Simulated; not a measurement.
# O8Be2Fe4, PBE: a self-consistent calculation at fixed positions

Program: an electronic-structure code (development build), plane waves with its own PAW datasets. The cell is a crystal's, with a point defect. It was generated, and needn't be a real material.

## Input

Lengths are in Å, energies in eV and positions fractional. Keys for the starting density, mixing and convergence are left out.

```yaml
crystal:
  lattice:
    - [0.003677, 3.830166, 4.05929]
    - [4.033193, -0.13244, 4.195407]
    - [4.037236, 3.970327, -0.136483]
  atoms:
    - { symbol: O, position: [0.974931, 0.985071, 0.037614] }
    - { symbol: Be, position: [0.244014, 0.237967, 0.229313] }
    - { symbol: Fe, position: [0.557838, 0.658861, 0.631695] }
    - { symbol: Fe, position: [0.132705, 0.632081, 0.597354] }
    - { symbol: Fe, position: [0.628698, 0.616151, 0.13956] }
    - { symbol: Fe, position: [0.588398, 0.126324, 0.621484] }
    - { symbol: O, position: [0.313156, 0.451609, 0.359488] }
    - { symbol: O, position: [0.346635, 0.841481, 0.897243] }
    - { symbol: O, position: [0.3764, 0.35939, 0.880947] }
    - { symbol: O, position: [0.888413, 0.349611, 0.868074] }
    - { symbol: O, position: [0.852602, 0.380455, 0.365339] }
    - { symbol: O, position: [0.90361, 0.880907, 0.845155] }
    - { symbol: O, position: [0.359984, 0.917902, 0.353067] }
    - { symbol: Be, position: [0.902908, 0.858928, 0.38296] }
kpoints:
  mp_grid: { grid: [4, 4, 4], shift: [0.0, 0.0, 0.5] }
magnetization:
  spin_polarized: false
scf:
  occupations: { method: fermi_dirac }
  lower_state_search: "off"
hamiltonian:
  pseudopotentials: { kind: paw }
  xc: pbe
basis:
  ecutwfc: 420
```

## Result

- Free energy: -22632.6383 eV per cell, -1616.6170 eV per atom (its zero depends on the PAW datasets)
- Energy extrapolated to zero smearing: -22632.3461 eV per cell
- Valence electrons: 116
- k-points at the start of the run: 32
- Spin: not polarised

Electrons near each atom are the smooth valence density's integral over a sphere (radii in Å: O 0.95, Be 1.31, Fe 1.40). The spheres may overlap, only waves up to 11 Å⁻¹ are summed, and the values aren't ionic charges.

| Atom | Electrons |
|---|---|
| O 1 | 5.48 |
| Be 2 | 3.48 |
| Fe 3 | 16.22 |
| Fe 4 | 16.80 |
| Fe 5 | 16.15 |
| Fe 6 | 15.72 |
| O 7 | 5.71 |
| O 8 | 5.56 |
| O 9 | 5.66 |
| O 10 | 5.41 |
| O 11 | 5.66 |
| O 12 | 5.48 |
| O 13 | 5.71 |
| Be 14 | 3.47 |

Long-wave Fourier components of the smooth valence density, as its integral over the cell times exp(-iG·r), in electrons:

| h k l | d, Å | Re | Im |
|---|---|---|---|
| 0 0 1 | 4.795 | -12.8 | 16.6 |
| 0 1 0 | 4.789 | -15.3 | 18.3 |
| 1 1 1 | 4.588 | -15.4 | -15.1 |
| 1 0 0 | 4.582 | -18.9 | 5.87 |
| 1 1 0 | 4.188 | 8.45 | -2.54 |
| 0 1 1 | 4.033 | 3.91 | 3.19 |
| 1 0 1 | 3.960 | 9.11 | 3.99 |
| 0 1 -1 | 2.978 | 7.07 | -6.25 |
| 1 2 1 | 2.905 | 1.59 | 4.38 |
| 1 0 -1 | 2.905 | 6.44 | 7.66 |
| 1 1 2 | 2.828 | 7.32 | 6.81 |
| 1 -1 0 | 2.823 | -2.27 | 4.34 |
| 2 1 1 | 2.786 | 2.30 | -4.85 |
| 1 1 -1 | 2.553 | 21.3 | -14.0 |

This state isn't known to be the ground state.
